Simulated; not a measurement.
# SmCu5, PBE: a self-consistent calculation at fixed positions

Program: an electronic-structure code (development build), plane waves with its own PAW datasets. The cell is strained, with displaced atoms. It was generated, and needn't be a real material.

## Input

Lengths are in Å, energies in eV and positions fractional. Keys for the starting density, mixing and convergence are left out.

```yaml
crystal:
  lattice:
    - [2.606144, 4.466625, -0.349336]
    - [-2.479541, 4.39353, -0.357368]
    - [0.006489, -0.329613, 4.101165]
  atoms:
    - { symbol: Sm, position: [0.999256, 0.027935, 0.015796], spin: 5.0 }
    - { symbol: Cu, position: [0.320698, 0.326985, 0.995483], spin: 1.0 }
    - { symbol: Cu, position: [0.694372, 0.676928, 0.004552], spin: 1.0 }
    - { symbol: Cu, position: [0.47309, 0.473884, 0.467948], spin: 1.0 }
    - { symbol: Cu, position: [0.532208, 0.94026, 0.516493], spin: 1.0 }
    - { symbol: Cu, position: [0.98101, 0.517615, 0.497436], spin: 1.0 }
kpoints:
  mp_grid: { grid: [4, 4, 5], shift: [0.0, 0.5, 0.5] }
magnetization:
  spin_polarized: true
scf:
  occupations: { method: gaussian, width: 0.0109 }
hamiltonian:
  pseudopotentials: { kind: paw }
  xc: pbe
basis:
  ecutwfc: 420
```

## Result

- Free energy: -41370.2318 eV per cell, -6895.0386 eV per atom (its zero depends on the PAW datasets)
- Energy extrapolated to zero smearing: -41370.2315 eV per cell
- Valence electrons: 111
- k-points at the start of the run: 40
- Spin: collinear
- Total spin moment of the cell: about 5.9 μB

Electrons near each atom are the smooth valence density's integral over a sphere (radii in Å: Sm 1.40, Cu 1.40). The spheres may overlap, only waves up to 11 Å⁻¹ are summed, and the values aren't ionic charges. The spin moments are the program's own, from other spheres that don't overlap.

| Atom | Electrons | Spin moment, μB |
|---|---|---|
| Sm 1 | 13.78 | 5.50 |
| Cu 2 | 18.79 | 0.00 |
| Cu 3 | 18.74 | 0.00 |
| Cu 4 | 18.71 | 0.01 |
| Cu 5 | 18.79 | 0.02 |
| Cu 6 | 18.83 | 0.01 |

Long-wave Fourier components of the smooth valence density, as its integral over the cell times exp(-iG·r), in electrons:

| h k l | d, Å | Re | Im |
|---|---|---|---|
| 1 0 0 | 4.455 | -17.4 | 3.20 |
| 1 1 0 | 4.386 | -27.3 | 1.75 |
| 0 1 0 | 4.344 | -21.1 | 3.38 |
| 0 0 1 | 4.062 | -4.81 | -2.96 |
| 1 1 -1 | 3.249 | 5.18 | 2.47 |
| 1 0 -1 | 3.121 | 11.6 | -1.96 |
| 0 1 -1 | 3.100 | 11.1 | -9.78 |
| 1 0 1 | 2.895 | 11.0 | -1.38 |
| 0 1 1 | 2.849 | 9.57 | -2.17 |
| 1 1 1 | 2.769 | 5.07 | -6.86 |
| 2 1 0 | 2.567 | 21.1 | -12.6 |
| 1 -1 0 | 2.542 | 23.0 | 4.69 |
| 1 2 0 | 2.503 | 22.7 | -18.9 |
| 2 1 -1 | 2.318 | 42.6 | 1.20 |

This state isn't known to be the ground state. An open f shell has many self-consistent states, and a run often ends in a higher one.
